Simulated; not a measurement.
# Cs3Br3, PBE: a self-consistent calculation at fixed positions

Program: an electronic-structure code (development build), plane waves with its own PAW datasets. The cell is a known structure type with other elements put in, at an estimated volume. It was generated, and needn't be a real material.

## Input

Lengths are in Å, energies in eV and positions fractional. Keys for the starting density, mixing and convergence are left out.

```yaml
crystal:
  lattice:
    - [2.366315, 4.098598, 0.0]
    - [-4.732651, 0.0, 0.0]
    - [0.0, 0.0, 13.005036]
  atoms:
    - { symbol: Cs, position: [0.00143, 0.99976, 0.43596] }
    - { symbol: Cs, position: [0.00024, 0.00167, 0.76929] }
    - { symbol: Cs, position: [0.99833, 0.99858, 0.10263] }
    - { symbol: Br, position: [0.66982, 0.33569, 0.60215] }
    - { symbol: Br, position: [0.66431, 0.33413, 0.93549] }
    - { symbol: Br, position: [0.66587, 0.33018, 0.26882] }
kpoints:
  mp_grid: { grid: [5, 5, 2], shift: [0.0, 0.0, 0.5] }
magnetization:
  spin_polarized: false
scf:
  occupations: { method: cold, width: 0.0242 }
  lower_state_search: "off"
hamiltonian:
  pseudopotentials: { kind: paw }
  xc: pbe
basis:
  ecutwfc: 420
```

## Result

- Free energy: -25372.1277 eV per cell, -4228.6879 eV per atom (its zero depends on the PAW datasets)
- Energy extrapolated to zero smearing: -25372.1277 eV per cell
- Valence electrons: 48
- k-points at the start of the run: 9
- Spin: not polarised

Electrons near each atom are the smooth valence density's integral over a sphere (radii in Å: Cs 1.40, Br 1.40). The spheres may overlap, only waves up to 11 Å⁻¹ are summed, and the values aren't ionic charges.

| Atom | Electrons |
|---|---|
| Cs 1 | 6.71 |
| Cs 2 | 6.71 |
| Cs 3 | 6.71 |
| Br 4 | 6.12 |
| Br 5 | 6.12 |
| Br 6 | 6.12 |

Long-wave Fourier components of the smooth valence density, as its integral over the cell times exp(-iG·r), in electrons:

| h k l | d, Å | Re | Im |
|---|---|---|---|
| 0 0 3 | 4.335 | -0.47 | -0.87 |
| 1 0 0 | 4.099 | 7.74 | 11.8 |
| 0 1 0 | 4.099 | 7.74 | -11.8 |
| 1 -1 0 | 4.099 | 7.74 | -11.8 |
| 1 0 1 | 3.909 | -0.11 | 0.05 |
| 1 0 -1 | 3.909 | -0.10 | -0.03 |
| 0 1 1 | 3.909 | 0.03 | -0.10 |
| 0 1 -1 | 3.909 | 0.01 | 0.12 |
| 1 -1 1 | 3.909 | 0.08 | 0.08 |
| 1 -1 -1 | 3.909 | 0.10 | -0.07 |
| 1 0 2 | 3.467 | 0.12 | -0.11 |
| 1 0 -2 | 3.467 | -0.12 | 0.09 |
| 0 1 2 | 3.467 | -0.02 | 0.15 |
| 0 1 -2 | 3.467 | -0.15 | 0.05 |

This state isn't known to be the ground state.
